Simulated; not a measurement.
# Pb2Au4, r2SCAN: a self-consistent calculation at fixed positions

Program: an electronic-structure code (development build), plane waves with its own PAW datasets. The cell is a slab in vacuum. It was generated, and needn't be a real material.

## Input

Lengths are in Å, energies in eV and positions fractional. Keys for the starting density, mixing and convergence are left out.

```yaml
crystal:
  lattice:
    - [5.566042, 0.0, 0.0]
    - [2.918126, -4.93993, 0.0]
    - [0.0, 0.0, 19.9779356]
  atoms:
    - { symbol: Pb, position: [0.076262, 0.053777, 0.42546939] }
    - { symbol: Pb, position: [0.397594, 0.404509, 0.49262449] }
    - { symbol: Au, position: [0.906771, 0.886594, 0.56464747] }
    - { symbol: Au, position: [0.735265, 0.705647, 0.45779844] }
    - { symbol: Au, position: [0.402189, 0.89913, 0.57453061] }
    - { symbol: Au, position: [0.889749, 0.400832, 0.57242672] }
kpoints:
  mp_grid: { grid: [4, 4, 1], shift: [0.0, 0.0, 0.0] }
magnetization:
  spin_polarized: false
scf:
  occupations: { method: fermi_dirac, width: 0.0335 }
  lower_state_search: "off"
hamiltonian:
  pseudopotentials: { kind: paw }
  xc: r2scan
efield:
  axis: 3
  dipole_correction: true
  amplitude: 0.181
basis:
  ecutwfc: 500
```

## Result

- Free energy: -76493.2353 eV per cell, -12748.8726 eV per atom (its zero depends on the PAW datasets)
- Energy extrapolated to zero smearing: -76493.2277 eV per cell
- Valence electrons: 104
- k-points at the start of the run: 10
- Spin: not polarised

Electrons near each atom are the smooth valence density's integral over a sphere (radii in Å: Pb 1.40, Au 1.40). The spheres may overlap, only waves up to 11 Å⁻¹ are summed, and the values aren't ionic charges.

| Atom | Electrons |
|---|---|
| Pb 1 | 11.85 |
| Pb 2 | 11.89 |
| Au 3 | 17.83 |
| Au 4 | 17.81 |
| Au 5 | 17.81 |
| Au 6 | 17.81 |

Long-wave Fourier components of the smooth valence density, as its integral over the cell times exp(-iG·r), in electrons:

| h k l | d, Å | Re | Im |
|---|---|---|---|
| 0 0 1 | 19.978 | -95.0 | 12.4 |
| 0 0 2 | 9.989 | 70.7 | -21.1 |
| 0 0 3 | 6.659 | -38.0 | 23.8 |
| 0 0 4 | 4.995 | 5.62 | -20.0 |
| 0 1 0 | 4.940 | 8.66 | 16.0 |
| 1 1 0 | 4.906 | -8.69 | -18.3 |
| 0 1 1 | 4.795 | -8.71 | -13.0 |
| 0 1 -1 | 4.795 | -4.60 | -16.7 |
| 1 0 0 | 4.792 | 11.6 | 14.0 |
| 1 1 1 | 4.764 | 11.1 | 13.4 |
| 1 1 -1 | 4.764 | 5.44 | 17.0 |
| 1 0 1 | 4.660 | -11.7 | -11.8 |
| 1 0 -1 | 4.660 | -7.66 | -14.3 |
| 0 1 2 | 4.428 | 4.51 | 7.88 |

This state isn't known to be the ground state.
